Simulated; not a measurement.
# Te2NaRb, a composed functional: a self-consistent calculation at fixed positions

Program: an electronic-structure code (development build), plane waves with its own PAW datasets. The cell is a known structure type with other elements put in, at an estimated volume. It was generated, and needn't be a real material.

## Input

Lengths are in Å, energies in eV and positions fractional. Keys for the starting density, mixing and convergence are left out.

```yaml
crystal:
  lattice:
    - [4.554623, 0.0, 0.0]
    - [-2.277312, 3.944425, 0.0]
    - [-2.277312, 1.314808, 8.375237]
  atoms:
    - { symbol: Te, position: [0.26468, 0.73532, 0.79404] }
    - { symbol: Te, position: [0.73532, 0.26468, 0.20596] }
    - { symbol: Na, position: [0.0, 0.0, 0.0] }
    - { symbol: Rb, position: [0.5, 0.5, 0.5] }
kpoints:
  mp_grid: { grid: [5, 5, 2], shift: [0.5, 0.5, 0.0] }
magnetization:
  spin_polarized: false
scf:
  occupations: { method: gaussian, width: 0.07 }
  lower_state_search: "off"
hamiltonian:
  pseudopotentials: { kind: paw }
  xc: { exchange: r2scan, correlation: pbesol }
basis:
  ecutwfc: 500
```

## Result

- Free energy: -18785.8194 eV per cell, -4696.4549 eV per atom (its zero depends on the PAW datasets)
- Energy extrapolated to zero smearing: -18785.8077 eV per cell
- Valence electrons: 50
- k-points at the start of the run: 18
- Spin: not polarised

Electrons near each atom are the smooth valence density's integral over a sphere (radii in Å: Te 1.40, Na 1.40, Rb 1.40). The spheres may overlap, only waves up to 11 Å⁻¹ are summed, and the values aren't ionic charges.

| Atom | Electrons |
|---|---|
| Te 1 | 14.02 |
| Te 2 | 14.02 |
| Na 3 | 8.26 |
| Rb 4 | 7.49 |

Long-wave Fourier components of the smooth valence density, as its integral over the cell times exp(-iG·r), in electrons:

| h k l | d, Å | Re | Im |
|---|---|---|---|
| 0 0 1 | 8.375 | 8.71 | 0.00 |
| 0 0 2 | 4.188 | -7.06 | 0.00 |
| 0 1 0 | 3.897 | -0.32 | 0.00 |
| 1 0 0 | 3.897 | -0.32 | 0.00 |
| 1 -1 -1 | 3.897 | -0.31 | 0.00 |
| 1 0 -1 | 3.763 | -9.45 | 0.00 |
| 0 1 1 | 3.763 | -9.45 | 0.00 |
| 1 -1 0 | 3.763 | -9.49 | 0.00 |
| 1 0 1 | 3.340 | 30.8 | 0.00 |
| 0 1 -1 | 3.340 | 30.8 | 0.00 |
| 1 -1 -2 | 3.340 | 30.8 | 0.00 |
| 1 0 -2 | 3.103 | -6.15 | 0.00 |
| 1 -1 1 | 3.103 | -6.17 | 0.00 |
| 0 1 2 | 3.103 | -6.15 | 0.00 |

This state isn't known to be the ground state.
